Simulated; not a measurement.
# NaTl4P3, r2SCAN: a self-consistent calculation at fixed positions

Program: an electronic-structure code (development build), plane waves with its own PAW datasets. The cell is a known structure type with other elements put in, at an estimated volume. It was generated, and needn't be a real material.

## Input

Lengths are in Å, energies in eV and positions fractional. Keys for the starting density, mixing and convergence are left out.

```yaml
crystal:
  lattice:
    - [2.327285, 4.030968, 0.0]
    - [-2.327285, 4.030968, 0.0]
    - [0.0, -2.687312, 12.227907]
  atoms:
    - { symbol: Na, position: [0.5, 0.5, 0.5] }
    - { symbol: Tl, position: [0.09206, 0.09206, 0.27618] }
    - { symbol: Tl, position: [0.90794, 0.90794, 0.72382] }
    - { symbol: Tl, position: [0.3006, 0.3006, 0.9018] }
    - { symbol: Tl, position: [0.6994, 0.6994, 0.0982] }
    - { symbol: P, position: [0.22599, 0.22599, 0.67797] }
    - { symbol: P, position: [0.77401, 0.77401, 0.32203] }
    - { symbol: P, position: [0.0, 0.0, 0.0] }
kpoints:
  mp_grid: { grid: [5, 5, 2], shift: [0.0, 0.0, 0.5] }
magnetization:
  spin_polarized: false
scf:
  occupations: { method: fermi_dirac }
  lower_state_search: "off"
hamiltonian:
  pseudopotentials: { kind: paw }
  xc: r2scan
basis:
  ecutwfc: 500
```

## Result

- Free energy: -49599.1546 eV per cell, -6199.8943 eV per atom (its zero depends on the PAW datasets)
- Energy extrapolated to zero smearing: -49599.0950 eV per cell
- Valence electrons: 76
- k-points at the start of the run: 15
- Spin: not polarised

Electrons near each atom are the smooth valence density's integral over a sphere (radii in Å: Na 1.40, Tl 1.40, P 1.39). The spheres may overlap, only waves up to 11 Å⁻¹ are summed, and the values aren't ionic charges.

| Atom | Electrons |
|---|---|
| Na 1 | 8.11 |
| Tl 2 | 11.29 |
| Tl 3 | 11.29 |
| Tl 4 | 11.28 |
| Tl 5 | 11.28 |
| P 6 | 4.31 |
| P 7 | 4.31 |
| P 8 | 4.20 |

Long-wave Fourier components of the smooth valence density, as its integral over the cell times exp(-iG·r), in electrons:

| h k l | d, Å | Re | Im |
|---|---|---|---|
| 0 0 1 | 12.228 | 8.06 | 0.00 |
| 0 0 2 | 6.114 | -6.33 | 0.00 |
| 0 0 3 | 4.076 | 4.98 | 0.00 |
| 0 1 0 | 4.007 | 5.74 | 0.00 |
| 1 0 0 | 4.007 | 5.74 | 0.00 |
| 1 1 -1 | 4.007 | 5.74 | 0.00 |
| 0 1 -1 | 3.937 | -2.40 | 0.00 |
| 1 0 -1 | 3.937 | -2.40 | 0.00 |
| 1 1 0 | 3.937 | -2.40 | 0.00 |
| 1 1 -2 | 3.690 | 7.60 | 0.00 |
| 0 1 1 | 3.690 | 7.60 | 0.00 |
| 1 0 1 | 3.690 | 7.60 | 0.00 |
| 0 1 -2 | 3.533 | -33.1 | 0.00 |
| 1 0 -2 | 3.533 | -33.1 | 0.00 |

This state isn't known to be the ground state.
